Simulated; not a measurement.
# Ti4Cl2, r2SCAN: a self-consistent calculation at fixed positions

Program: an electronic-structure code (development build), plane waves with its own PAW datasets. The cell is a known structure type with other elements put in, at an estimated volume. It was generated, and needn't be a real material.

## Input

Lengths are in Å, energies in eV and positions fractional. Keys for the starting density, mixing and convergence are left out.

```yaml
crystal:
  lattice:
    - [4.721087, 0.0, 0.0]
    - [-2.360543, 4.088585, 0.0]
    - [0.0, 0.0, 5.783408]
  atoms:
    - { symbol: Ti, position: [0.3333, 0.6667, 0.75] }
    - { symbol: Ti, position: [0.6666, 0.3333, 0.25] }
    - { symbol: Cl, position: [0.3333, 0.6667, 0.25] }
    - { symbol: Cl, position: [0.6666, 0.3333, 0.75] }
    - { symbol: Ti, position: [0.0, 0.0, 0.0] }
    - { symbol: Ti, position: [0.0, 0.0, 0.5] }
kpoints:
  mp_grid: { grid: [5, 5, 3], shift: [0.0, 0.0, 0.5] }
magnetization:
  spin_polarized: false
scf:
  occupations: { method: fermi_dirac, width: 0.019 }
  lower_state_search: "off"
hamiltonian:
  pseudopotentials: { kind: paw }
  xc: r2scan
basis:
  ecutwfc: 500
```

## Result

- Free energy: -12182.2279 eV per cell, -2030.3713 eV per atom (its zero depends on the PAW datasets)
- Energy extrapolated to zero smearing: -12182.2176 eV per cell
- Valence electrons: 62
- k-points at the start of the run: 18
- Spin: not polarised

Electrons near each atom are the smooth valence density's integral over a sphere (radii in Å: Ti 1.40, Cl 1.28). The spheres may overlap, only waves up to 11 Å⁻¹ are summed, and the values aren't ionic charges.

| Atom | Electrons |
|---|---|
| Ti 1 | 10.70 |
| Ti 2 | 10.70 |
| Cl 3 | 6.24 |
| Cl 4 | 6.24 |
| Ti 5 | 10.74 |
| Ti 6 | 10.74 |

Long-wave Fourier components of the smooth valence density, as its integral over the cell times exp(-iG·r), in electrons:

| h k l | d, Å | Re | Im |
|---|---|---|---|
| 0 1 0 | 4.089 | 4.34 | 0.00 |
| 1 0 0 | 4.089 | 4.33 | 0.00 |
| 1 -1 0 | 4.089 | 4.33 | 0.00 |
| 0 1 1 | 3.339 | -6.89 | 0.00 |
| 0 1 -1 | 3.339 | 6.89 | 0.00 |
| 1 0 1 | 3.339 | 6.89 | 0.00 |
| 1 0 -1 | 3.339 | -6.89 | 0.00 |
| 1 -1 1 | 3.339 | -6.89 | 0.00 |
| 1 -1 -1 | 3.339 | 6.89 | 0.00 |
| 0 0 2 | 2.892 | -6.96 | 0.00 |
| 0 1 2 | 2.361 | 19.7 | 0.00 |
| 0 1 -2 | 2.361 | 19.7 | 0.00 |
| 1 0 2 | 2.361 | 19.7 | 0.00 |
| 1 0 -2 | 2.361 | 19.7 | 0.00 |

This state isn't known to be the ground state.
